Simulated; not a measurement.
# Ir4I2Bi2Ba2, r2SCAN: a self-consistent calculation at fixed positions

Program: an electronic-structure code (development build), plane waves with its own PAW datasets. The cell is disordered. It was generated, and needn't be a real material.

## Input

Lengths are in Å, energies in eV and positions fractional. Keys for the starting density, mixing and convergence are left out.

```yaml
crystal:
  lattice:
    - [6.625509, 1.24068, 0.096908]
    - [0.85606, 5.469787, 0.409087]
    - [1.371169, -1.548046, 8.187281]
  atoms:
    - { symbol: Ir, position: [0.606721, 0.273743, 0.058338] }
    - { symbol: Ir, position: [0.870932, 0.288843, 0.771748] }
    - { symbol: Ir, position: [0.628181, 0.82604, 0.857642] }
    - { symbol: Ir, position: [0.029781, 0.132934, 0.303474] }
    - { symbol: I, position: [0.335069, 0.576992, 0.789651] }
    - { symbol: I, position: [0.36498, 0.51448, 0.361157] }
    - { symbol: Bi, position: [0.210081, 0.223087, 0.983849] }
    - { symbol: Bi, position: [0.951929, 0.654722, 0.565782] }
    - { symbol: Ba, position: [0.362605, 0.040477, 0.569378] }
    - { symbol: Ba, position: [0.793534, 0.716215, 0.204464] }
kpoints:
  mp_grid: { grid: [3, 4, 2], shift: [0.5, 0.5, 0.5] }
magnetization:
  spin_polarized: false
scf:
  occupations: { method: fermi_dirac }
  lower_state_search: "off"
hamiltonian:
  pseudopotentials: { kind: paw }
  xc: r2scan
basis:
  ecutwfc: 500
```

## Result

- Free energy: -99596.3856 eV per cell, -9959.6386 eV per atom (its zero depends on the PAW datasets)
- Energy extrapolated to zero smearing: -99596.2080 eV per cell
- Valence electrons: 152
- k-points at the start of the run: 12
- Spin: not polarised

Electrons near each atom are the smooth valence density's integral over a sphere (radii in Å: Ir 1.40, I 1.40, Bi 1.40, Ba 1.40). The spheres may overlap, only waves up to 11 Å⁻¹ are summed, and the values aren't ionic charges.

| Atom | Electrons |
|---|---|
| Ir 1 | 15.71 |
| Ir 2 | 15.63 |
| Ir 3 | 15.73 |
| Ir 4 | 15.66 |
| I 5 | 15.14 |
| I 6 | 15.19 |
| Bi 7 | 12.81 |
| Bi 8 | 12.82 |
| Ba 9 | 7.45 |
| Ba 10 | 7.40 |

Long-wave Fourier components of the smooth valence density, as its integral over the cell times exp(-iG·r), in electrons:

| h k l | d, Å | Re | Im |
|---|---|---|---|
| 0 0 1 | 8.279 | 11.2 | 12.9 |
| 1 0 0 | 6.252 | -1.90 | -2.59 |
| 1 0 1 | 5.483 | -24.6 | 6.86 |
| 0 1 0 | 5.181 | -15.3 | -15.1 |
| 1 1 0 | 4.926 | 2.12 | -2.32 |
| 0 1 -1 | 4.698 | 18.4 | -12.8 |
| 1 0 -1 | 4.609 | -11.9 | 17.1 |
| 1 1 1 | 4.248 | 3.03 | -13.3 |
| 1 1 -1 | 4.220 | -8.97 | 6.99 |
| 0 0 2 | 4.139 | -12.8 | 21.1 |
| 0 1 1 | 4.139 | -5.60 | -23.8 |
| 1 0 2 | 3.776 | 2.76 | -13.2 |
| 0 1 -2 | 3.481 | 10.3 | -1.56 |
| 1 -1 0 | 3.441 | 12.6 | 20.0 |

This state isn't known to be the ground state.
